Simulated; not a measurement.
# K2NaF6Cr, PBE: a self-consistent calculation at fixed positions

Program: an electronic-structure code (development build), plane waves with its own PAW datasets. The cell is a known structure type with other elements put in, then strained and with its atoms displaced. It was generated, and needn't be a real material.

## Input

Lengths are in Å, energies in eV and positions fractional. Keys for the starting density, mixing and convergence are left out.

```yaml
crystal:
  lattice:
    - [-0.199617, 4.370633, 4.388899]
    - [3.961871, 0.010664, 4.178618]
    - [4.078304, 4.276785, -0.105769]
  atoms:
    - { symbol: K, position: [0.251827, 0.269196, 0.257342] }
    - { symbol: K, position: [0.772365, 0.771396, 0.720461] }
    - { symbol: Na, position: [0.519779, 0.47735, 0.488531] }
    - { symbol: F, position: [0.760606, 0.249432, 0.239831] }
    - { symbol: F, position: [0.233018, 0.768551, 0.241637] }
    - { symbol: F, position: [0.240564, 0.774484, 0.76042] }
    - { symbol: F, position: [0.771646, 0.242394, 0.749174] }
    - { symbol: F, position: [0.247068, 0.247061, 0.74382] }
    - { symbol: F, position: [0.758247, 0.771723, 0.252221] }
    - { symbol: Cr, position: [0.001105, 0.017404, 0.012348] }
kpoints:
  mp_grid: { grid: [4, 4, 4], shift: [0.5, 0.0, 0.5] }
magnetization:
  spin_polarized: false
scf:
  occupations: { method: fermi_dirac }
  lower_state_search: "off"
hamiltonian:
  pseudopotentials: { kind: paw }
  xc: pbe
basis:
  ecutwfc: 420
```

## Result

- Free energy: -12798.7318 eV per cell, -1279.8732 eV per atom (its zero depends on the PAW datasets)
- Energy extrapolated to zero smearing: -12798.5274 eV per cell
- Valence electrons: 83
- k-points at the start of the run: 32
- Spin: not polarised

Electrons near each atom are the smooth valence density's integral over a sphere (radii in Å: K 1.40, Na 1.40, F 0.96, Cr 1.40). The spheres may overlap, only waves up to 11 Å⁻¹ are summed, and the values aren't ionic charges.

| Atom | Electrons |
|---|---|
| K 1 | 7.81 |
| K 2 | 7.81 |
| Na 3 | 8.66 |
| F 4 | 6.73 |
| F 5 | 6.68 |
| F 6 | 6.67 |
| F 7 | 6.67 |
| F 8 | 6.68 |
| F 9 | 6.67 |
| Cr 10 | 13.44 |

Long-wave Fourier components of the smooth valence density, as its integral over the cell times exp(-iG·r), in electrons:

| h k l | d, Å | Re | Im |
|---|---|---|---|
| 1 0 0 | 5.107 | 7.67 | 0.78 |
| 0 0 1 | 4.962 | 2.94 | -1.49 |
| 1 1 1 | 4.792 | 7.77 | -3.09 |
| 0 1 0 | 4.781 | 6.88 | -2.48 |
| 1 1 0 | 4.327 | 18.4 | 0.83 |
| 1 0 1 | 4.317 | 18.2 | -1.53 |
| 0 1 1 | 4.111 | 17.9 | 0.59 |
| 1 0 -1 | 3.097 | 14.9 | -2.27 |
| 2 1 1 | 3.092 | 15.2 | -3.94 |
| 0 1 -1 | 3.021 | 14.8 | -1.13 |
| 1 -1 0 | 3.005 | 15.0 | -0.83 |
| 1 1 2 | 2.950 | 14.2 | -1.79 |
| 1 2 1 | 2.875 | 14.1 | -1.34 |
| 2 1 0 | 2.675 | 1.61 | -0.02 |

This state isn't known to be the ground state.
